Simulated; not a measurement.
# Au4Cl4, a composed functional: a self-consistent calculation at fixed positions

Program: an electronic-structure code (development build), plane waves with its own PAW datasets. The cell is a known structure type with other elements put in, at an estimated volume. It was generated, and needn't be a real material.

## Input

Lengths are in Å, energies in eV and positions fractional. Keys for the starting density, mixing and convergence are left out.

```yaml
crystal:
  lattice:
    - [-3.371448, 3.371448, 4.494617]
    - [3.371448, -3.371448, 4.494617]
    - [3.371448, 3.371448, -4.494617]
  atoms:
    - { symbol: Au, position: [0.0, 0.0, 0.0] }
    - { symbol: Au, position: [0.0, 0.5, 0.0] }
    - { symbol: Au, position: [0.5, 0.0, 0.5] }
    - { symbol: Au, position: [0.0, 0.0, 0.5] }
    - { symbol: Cl, position: [0.43, 0.18, 0.25] }
    - { symbol: Cl, position: [0.18, 0.43, 0.75] }
    - { symbol: Cl, position: [0.57, 0.82, 0.75] }
    - { symbol: Cl, position: [0.82, 0.57, 0.25] }
kpoints:
  mp_grid: { grid: [2, 2, 2], shift: [0, 0, 0] }
magnetization:
  spin_polarized: false
scf:
  occupations: { method: gaussian, width: 0.1362 }
hamiltonian:
  pseudopotentials: { kind: paw }
  xc: { preset: r2scan0, exx: 0.123 }
basis:
  ecutwfc: 500
```

## Result

The hybrid ran on the mesh above. Its free energy and density were then corrected to a 4×4×4 mesh, by adding the change that an r2SCAN run showed between the two meshes.

- Free energy: -56984.4160 eV per cell, -7123.0520 eV per atom (its zero depends on the PAW datasets)
- Valence electrons: 104
- k-points at the start of the run: 4
- Spin: not polarised

Electrons near each atom are the smooth valence density's integral over a sphere (radii in Å: Au 1.40, Cl 1.28). The spheres may overlap, only waves up to 11 Å⁻¹ are summed, and the values aren't ionic charges.

| Atom | Electrons |
|---|---|
| Au 1 | 17.83 |
| Au 2 | 17.83 |
| Au 3 | 17.83 |
| Au 4 | 17.83 |
| Cl 5 | 6.29 |
| Cl 6 | 6.29 |
| Cl 7 | 6.29 |
| Cl 8 | 6.29 |

Long-wave Fourier components of the smooth valence density, as its integral over the cell times exp(-iG·r), in electrons:

| h k l | d, Å | Re | Im |
|---|---|---|---|
| 0 1 0 | 5.394 | 26.9 | 0.00 |
| 0 1 -1 | 5.394 | -26.9 | 0.00 |
| 1 0 0 | 5.394 | 26.9 | 0.00 |
| 1 0 -1 | 5.394 | 26.9 | 0.00 |
| 1 -1 1 | 3.371 | -15.8 | 0.00 |
| 1 -1 -1 | 3.371 | 15.8 | 0.00 |
| 0 2 -1 | 3.271 | 11.8 | 0.00 |
| 1 1 0 | 3.271 | -11.8 | 0.00 |
| 1 1 -2 | 3.271 | 11.8 | 0.00 |
| 2 0 -1 | 3.271 | -11.8 | 0.00 |
| 0 1 1 | 2.859 | -25.4 | 0.00 |
| 0 1 -2 | 2.859 | 25.4 | 0.00 |
| 1 0 1 | 2.859 | 25.4 | 0.00 |
| 1 0 -2 | 2.859 | 25.4 | 0.00 |

This state isn't known to be the ground state.
